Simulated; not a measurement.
# Au2Pb4, PBE: a self-consistent calculation at fixed positions

Program: an electronic-structure code (development build), plane waves with its own PAW datasets. The cell matches entry 9009123 of the Crystallography Open Database, at 0.987 times its volume per atom.

## Input

Lengths are in Å, energies in eV and positions fractional. Keys for the starting density, mixing and convergence are left out.

```yaml
crystal:
  lattice:
    - [0.0, 0.0, 5.619398]
    - [3.639068, -3.639068, 2.809699]
    - [3.639068, 3.639068, -2.809699]
  atoms:
    - { symbol: Au, position: [0.25, 0.0, 0.0] }
    - { symbol: Au, position: [0.75, 0.0, 0.0] }
    - { symbol: Pb, position: [0.667, 0.5, 0.834] }
    - { symbol: Pb, position: [0.167, 0.166, 0.5] }
    - { symbol: Pb, position: [0.333, 0.5, 0.166] }
    - { symbol: Pb, position: [0.833, 0.834, 0.5] }
kpoints:
  mp_grid: { grid: [4, 4, 4], shift: [0.0, 0.0, 0.0] }
magnetization:
  spin_polarized: false
scf:
  occupations: { method: fermi_dirac }
  lower_state_search: "off"
hamiltonian:
  pseudopotentials: { kind: paw }
  xc: pbe
basis:
  ecutwfc: 420
```

## Result

- Free energy: -73924.5146 eV per cell, -12320.7524 eV per atom (its zero depends on the PAW datasets)
- Energy extrapolated to zero smearing: -73924.4690 eV per cell
- Valence electrons: 94
- k-points at the start of the run: 13
- Spin: not polarised

Electrons near each atom are the smooth valence density's integral over a sphere (radii in Å: Au 1.40, Pb 1.40). The spheres may overlap, only waves up to 11 Å⁻¹ are summed, and the values aren't ionic charges.

| Atom | Electrons |
|---|---|
| Au 1 | 17.90 |
| Au 2 | 17.90 |
| Pb 3 | 12.01 |
| Pb 4 | 12.01 |
| Pb 5 | 12.01 |
| Pb 6 | 12.01 |

Long-wave Fourier components of the smooth valence density, as its integral over the cell times exp(-iG·r), in electrons:

| h k l | d, Å | Re | Im |
|---|---|---|---|
| 0 0 1 | 5.146 | 21.0 | 0.00 |
| 0 1 0 | 5.146 | 21.0 | 0.00 |
| 0 1 1 | 3.639 | 9.23 | 0.00 |
| 0 1 -1 | 3.639 | 9.23 | 0.00 |
| 1 0 1 | 2.817 | -20.9 | 0.00 |
| 1 0 -2 | 2.817 | 20.9 | 0.00 |
| 1 1 1 | 2.817 | 20.9 | 0.00 |
| 1 1 -2 | 2.817 | -20.9 | 0.00 |
| 1 2 0 | 2.817 | -20.9 | 0.00 |
| 1 2 -1 | 2.817 | 20.9 | 0.00 |
| 1 -1 0 | 2.817 | 20.9 | 0.00 |
| 1 -1 -1 | 2.817 | -20.9 | 0.00 |
| 2 1 -1 | 2.810 | 5.67 | 0.00 |
| 0 0 2 | 2.573 | 26.4 | 0.00 |

This state isn't known to be the ground state.
